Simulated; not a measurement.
# O6WZn2Pt, a composed functional +U: a self-consistent calculation at fixed positions

Program: an electronic-structure code (development build), plane waves with its own PAW datasets. The cell is a known structure type with other elements put in, at an estimated volume. It was generated, and needn't be a real material.

## Input

Lengths are in Å, energies in eV and positions fractional. Keys for the starting density, mixing and convergence are left out.

```yaml
crystal:
  lattice:
    - [0.0, 5.193585, 0.0]
    - [5.193585, 0.0, 0.0]
    - [2.596793, 2.596793, -3.697734]
  atoms:
    - { symbol: O, position: [0.227, 0.289, 0.0] }
    - { symbol: O, position: [0.289, 0.773, 0.0] }
    - { symbol: O, position: [0.773, 0.711, 0.0] }
    - { symbol: O, position: [0.711, 0.227, 0.0] }
    - { symbol: O, position: [0.255, 0.255, 0.49] }
    - { symbol: O, position: [0.745, 0.745, 0.51] }
    - { symbol: W, position: [0.5, 0.5, 0.0] }
    - { symbol: Zn, position: [0.75, 0.25, 0.5] }
    - { symbol: Zn, position: [0.25, 0.75, 0.5] }
    - { symbol: Pt, position: [0.0, 0.0, 0.0] }
kpoints:
  mp_grid: { grid: [4, 4, 5], shift: [0.0, 0.0, 0.0] }
magnetization:
  spin_polarized: false
scf:
  occupations: { method: fermi_dirac }
  lower_state_search: "off"
hamiltonian:
  pseudopotentials: { kind: paw }
  xc: { exchange: slater, correlation: none }
  hubbard:
    projectors: all-electron-ortho-atomic
    sites: [{ species: W, l: d, u: 1.8, j: 0.71 }]
basis:
  ecutwfc: 420
```

## Result

- Free energy: -31520.8945 eV per cell, -3152.0895 eV per atom (its zero depends on the PAW datasets)
- Energy extrapolated to zero smearing: -31520.8505 eV per cell
- Valence electrons: 92
- k-points at the start of the run: 42
- Spin: not polarised

Electrons near each atom are the smooth valence density's integral over a sphere (radii in Å: O 0.95, W 1.40, Zn 1.40, Pt 1.40). The spheres may overlap, only waves up to 11 Å⁻¹ are summed, and the values aren't ionic charges.

| Atom | Electrons |
|---|---|
| O 1 | 5.87 |
| O 2 | 5.87 |
| O 3 | 5.87 |
| O 4 | 5.87 |
| O 5 | 5.87 |
| O 6 | 5.87 |
| W 7 | 15.04 |
| Zn 8 | 11.03 |
| Zn 9 | 11.03 |
| Pt 10 | 18.31 |

Eigenvalues of the Hubbard occupation matrices (for one spin):

- W 7 5d: 0.39 0.40 0.41 0.41 0.41

Long-wave Fourier components of the smooth valence density, as its integral over the cell times exp(-iG·r), in electrons:

| h k l | d, Å | Re | Im |
|---|---|---|---|
| 0 1 0 | 4.250 | 2.47 | 0.00 |
| 0 1 1 | 4.250 | 2.47 | 0.00 |
| 1 0 0 | 4.250 | 2.47 | 0.00 |
| 1 0 1 | 4.250 | 2.47 | 0.00 |
| 0 0 1 | 3.698 | 12.4 | 0.00 |
| 1 -1 0 | 3.672 | 11.6 | 0.00 |
| 1 1 1 | 3.672 | 11.6 | 0.00 |
| 1 1 0 | 2.606 | 22.1 | 0.00 |
| 1 1 2 | 2.606 | 22.1 | 0.00 |
| 1 -1 1 | 2.606 | 22.1 | 0.00 |
| 1 -1 -1 | 2.606 | 22.1 | 0.00 |
| 0 2 1 | 2.597 | 23.9 | 0.00 |
| 2 0 1 | 2.597 | 23.9 | 0.00 |
| 0 1 -1 | 2.227 | 2.79 | 0.00 |

This state isn't known to be the ground state.
